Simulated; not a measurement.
# Mg4Sb8, r2SCAN: a self-consistent calculation at fixed positions

Program: an electronic-structure code (development build), plane waves with its own PAW datasets. The cell is a known structure type with other elements put in, then strained and with its atoms displaced. It was generated, and needn't be a real material.

## Input

Lengths are in Å, energies in eV and positions fractional. Keys for the starting density, mixing and convergence are left out.

```yaml
crystal:
  lattice:
    - [6.613293, 0.036429, 0.034754]
    - [0.036429, 6.626535, -0.013101]
    - [0.034754, -0.013101, 6.548806]
  atoms:
    - { symbol: Mg, position: [0.005649, 0.983817, 0.973538] }
    - { symbol: Mg, position: [0.512013, 0.999629, 0.513937] }
    - { symbol: Mg, position: [0.496503, 0.524979, 0.967461] }
    - { symbol: Mg, position: [0.966837, 0.48975, 0.498241] }
    - { symbol: Sb, position: [0.401005, 0.392936, 0.382737] }
    - { symbol: Sb, position: [0.11311, 0.616356, 0.887404] }
    - { symbol: Sb, position: [0.88101, 0.115004, 0.59031] }
    - { symbol: Sb, position: [0.612984, 0.881108, 0.108575] }
    - { symbol: Sb, position: [0.623239, 0.618837, 0.614897] }
    - { symbol: Sb, position: [0.907019, 0.375278, 0.099895] }
    - { symbol: Sb, position: [0.097884, 0.91061, 0.389515] }
    - { symbol: Sb, position: [0.365904, 0.130538, 0.898738] }
kpoints:
  mp_grid: { grid: [3, 3, 3], shift: [0.0, 0.0, 0.0] }
magnetization:
  spin_polarized: false
scf:
  occupations: { method: fermi_dirac }
  lower_state_search: "off"
hamiltonian:
  pseudopotentials: { kind: paw }
  xc: r2scan
basis:
  ecutwfc: 500
```

## Result

- Free energy: -59694.0815 eV per cell, -4974.5068 eV per atom (its zero depends on the PAW datasets)
- Energy extrapolated to zero smearing: -59693.9372 eV per cell
- Valence electrons: 160
- k-points at the start of the run: 14
- Spin: not polarised

Electrons near each atom are the smooth valence density's integral over a sphere (radii in Å: Mg 1.40, Sb 1.40). The spheres may overlap, only waves up to 11 Å⁻¹ are summed, and the values aren't ionic charges.

| Atom | Electrons |
|---|---|
| Mg 1 | 9.27 |
| Mg 2 | 9.17 |
| Mg 3 | 9.28 |
| Mg 4 | 9.22 |
| Sb 5 | 13.14 |
| Sb 6 | 13.36 |
| Sb 7 | 13.51 |
| Sb 8 | 13.20 |
| Sb 9 | 13.41 |
| Sb 10 | 13.24 |
| Sb 11 | 13.33 |
| Sb 12 | 13.22 |

Long-wave Fourier components of the smooth valence density, as its integral over the cell times exp(-iG·r), in electrons:

| h k l | d, Å | Re | Im |
|---|---|---|---|
| 0 1 0 | 6.626 | 0.65 | -0.34 |
| 1 0 0 | 6.613 | 2.32 | 2.39 |
| 0 0 1 | 6.548 | 0.35 | 2.94 |
| 1 1 0 | 4.707 | 0.17 | -3.57 |
| 1 0 1 | 4.678 | 0.62 | -8.00 |
| 0 1 -1 | 4.667 | 0.35 | 4.50 |
| 1 -1 0 | 4.655 | 5.53 | 1.82 |
| 0 1 1 | 4.648 | -4.14 | 0.23 |
| 1 0 -1 | 4.629 | 0.21 | -6.43 |
| 1 1 1 | 3.830 | -7.98 | 1.18 |
| 1 1 -1 | 3.813 | -8.66 | 0.39 |
| 1 -1 1 | 3.813 | -3.54 | 1.97 |
| 1 -1 -1 | 3.776 | -7.44 | 0.54 |
| 0 2 0 | 3.313 | 38.3 | -1.01 |

This state isn't known to be the ground state.
